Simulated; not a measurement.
# As2Ir2Nb2, RPBE: a self-consistent calculation at fixed positions

Program: an electronic-structure code (development build), plane waves with its own PAW datasets. The cell is a known structure type with other elements put in, then strained and with its atoms displaced. It was generated, and needn't be a real material.

## Input

Lengths are in Å, energies in eV and positions fractional. Keys for the starting density, mixing and convergence are left out.

```yaml
crystal:
  lattice:
    - [3.478111, -0.018851, -0.007475]
    - [-0.018851, 3.475938, -0.008722]
    - [-0.016916, -0.019737, 7.858893]
  atoms:
    - { symbol: As, position: [0.233768, 0.272759, 0.611578] }
    - { symbol: As, position: [0.736523, 0.768816, 0.377967] }
    - { symbol: Ir, position: [0.748884, 0.221411, 0.00114] }
    - { symbol: Ir, position: [0.250836, 0.768324, 0.000255] }
    - { symbol: Nb, position: [0.264953, 0.248358, 0.259658] }
    - { symbol: Nb, position: [0.725848, 0.758506, 0.733707] }
kpoints:
  mp_grid: { grid: [5, 5, 3], shift: [0.5, 0.5, 0.0] }
magnetization:
  spin_polarized: false
scf:
  occupations: { method: fermi_dirac }
  lower_state_search: "off"
hamiltonian:
  pseudopotentials: { kind: paw }
  xc: rpbe
basis:
  ecutwfc: 420
```

## Result

- Free energy: -42740.2320 eV per cell, -7123.3720 eV per atom (its zero depends on the PAW datasets)
- Energy extrapolated to zero smearing: -42740.1707 eV per cell
- Valence electrons: 90
- k-points at the start of the run: 38
- Spin: not polarised

Electrons near each atom are the smooth valence density's integral over a sphere (radii in Å: As 1.40, Ir 1.40, Nb 1.40). The spheres may overlap, only waves up to 11 Å⁻¹ are summed, and the values aren't ionic charges.

| Atom | Electrons |
|---|---|
| As 1 | 14.35 |
| As 2 | 14.37 |
| Ir 3 | 16.64 |
| Ir 4 | 16.64 |
| Nb 5 | 11.68 |
| Nb 6 | 11.59 |

Long-wave Fourier components of the smooth valence density, as its integral over the cell times exp(-iG·r), in electrons:

| h k l | d, Å | Re | Im |
|---|---|---|---|
| 0 0 1 | 7.859 | 8.56 | -0.86 |
| 0 0 2 | 3.929 | 9.79 | -0.78 |
| 1 0 0 | 3.478 | -1.90 | -0.05 |
| 0 1 0 | 3.476 | 3.55 | 0.12 |
| 1 0 -1 | 3.186 | 0.15 | -0.75 |
| 0 1 -1 | 3.185 | 3.89 | 1.77 |
| 1 0 1 | 3.175 | -0.45 | 1.05 |
| 0 1 1 | 3.173 | 2.73 | -1.31 |
| 0 0 3 | 2.620 | 30.5 | 1.01 |
| 0 1 -2 | 2.610 | 18.2 | -3.29 |
| 1 0 -2 | 2.610 | 17.5 | 0.52 |
| 1 0 2 | 2.599 | -14.6 | -2.63 |
| 0 1 2 | 2.597 | -14.2 | 1.29 |
| 1 -1 0 | 2.472 | 11.7 | 4.88 |

This state isn't known to be the ground state.
